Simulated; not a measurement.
# Mn2V, PBE with spin-orbit coupling: a self-consistent calculation at fixed positions

Program: an electronic-structure code (development build), plane waves with its own PAW datasets. The cell is a known structure type with other elements put in, at an estimated volume. It was generated, and needn't be a real material.

## Input

Lengths are in Å, energies in eV and positions fractional. Keys for the starting density, mixing and convergence are left out.

```yaml
crystal:
  lattice:
    - [2.68920321, 0.0, 0.0]
    - [-1.34460161, 2.3289183, 0.0]
    - [0.0, 0.0, 6.58704192]
  atoms:
    - { symbol: Mn, position: [0.0, 0.0, 0.0], spin: 2.73, spin_axis: [0.0, 0.0, 1.0] }
    - { symbol: Mn, position: [0.333333333, 0.666666667, 0.333333333], spin: 2.73, spin_axis: [0.86603, 0.0, -0.5] }
    - { symbol: V, position: [0.666666667, 0.333333333, 0.666666667] }
kpoints:
  mp_grid: { grid: [8, 8, 3], shift: [0.0, 0.0, 0.5] }
magnetization:
  noncollinear: true
  spin_orbit: true
scf:
  occupations: { method: fermi_dirac }
hamiltonian:
  pseudopotentials: { kind: paw_fr }
  xc: pbe
basis:
  ecutwfc: 420
```

## Result

The moments were held by a constraint that the input above leaves out: spin_locking {"lock_directions": true}.

- Free energy: -10709.7674 eV per cell, -3569.9225 eV per atom (its zero depends on the PAW datasets)
- Energy extrapolated to zero smearing: -10709.6799 eV per cell
- Valence electrons: 43
- k-points at the start of the run: 192
- Spin: spinor wavefunctions
- Total spin moment of the cell: about (1.9, 0.0, 1.1) μB

Electrons near each atom are the smooth valence density's integral over a sphere (radii in Å: Mn 1.40, V 1.40). The spheres may overlap, only waves up to 11 Å⁻¹ are summed, and the values aren't ionic charges. The spin moments are the program's own, under a smooth weight round each atom that overlaps its neighbours', so an atom can show some of a neighbour's spin and they needn't add up to the total.

| Atom | Electrons | Spin moment (x, y, z), μB |
|---|---|---|
| Mn 1 | 14.56 | 0.01, 0.00, 2.24 |
| Mn 2 | 14.56 | 1.94, 0.00, -1.11 |
| V 3 | 12.36 | -0.18, 0.00, -0.10 |

Long-wave Fourier components of the smooth valence density, as its integral over the cell times exp(-iG·r), in electrons:

| h k l | d, Å | Re | Im |
|---|---|---|---|
| 0 0 1 | 6.587 | 1.03 | -1.78 |
| 0 0 2 | 3.293 | 1.05 | 1.82 |
| 0 1 0 | 2.329 | 0.97 | 1.67 |
| 1 -1 0 | 2.329 | 0.96 | 1.67 |
| 1 0 0 | 2.329 | 0.97 | -1.67 |
| 0 1 1 | 2.196 | 22.6 | 0.00 |
| 0 1 -1 | 2.196 | 0.95 | -1.65 |
| 1 -1 1 | 2.196 | 22.6 | 0.00 |
| 1 -1 -1 | 2.196 | 0.95 | -1.65 |
| 1 0 1 | 2.196 | 0.95 | 1.65 |
| 1 0 -1 | 2.196 | 22.6 | 0.00 |
| 0 0 3 | 2.196 | 22.6 | 0.00 |
| 0 1 2 | 1.901 | 0.86 | -1.50 |
| 0 1 -2 | 1.901 | 19.4 | 0.00 |
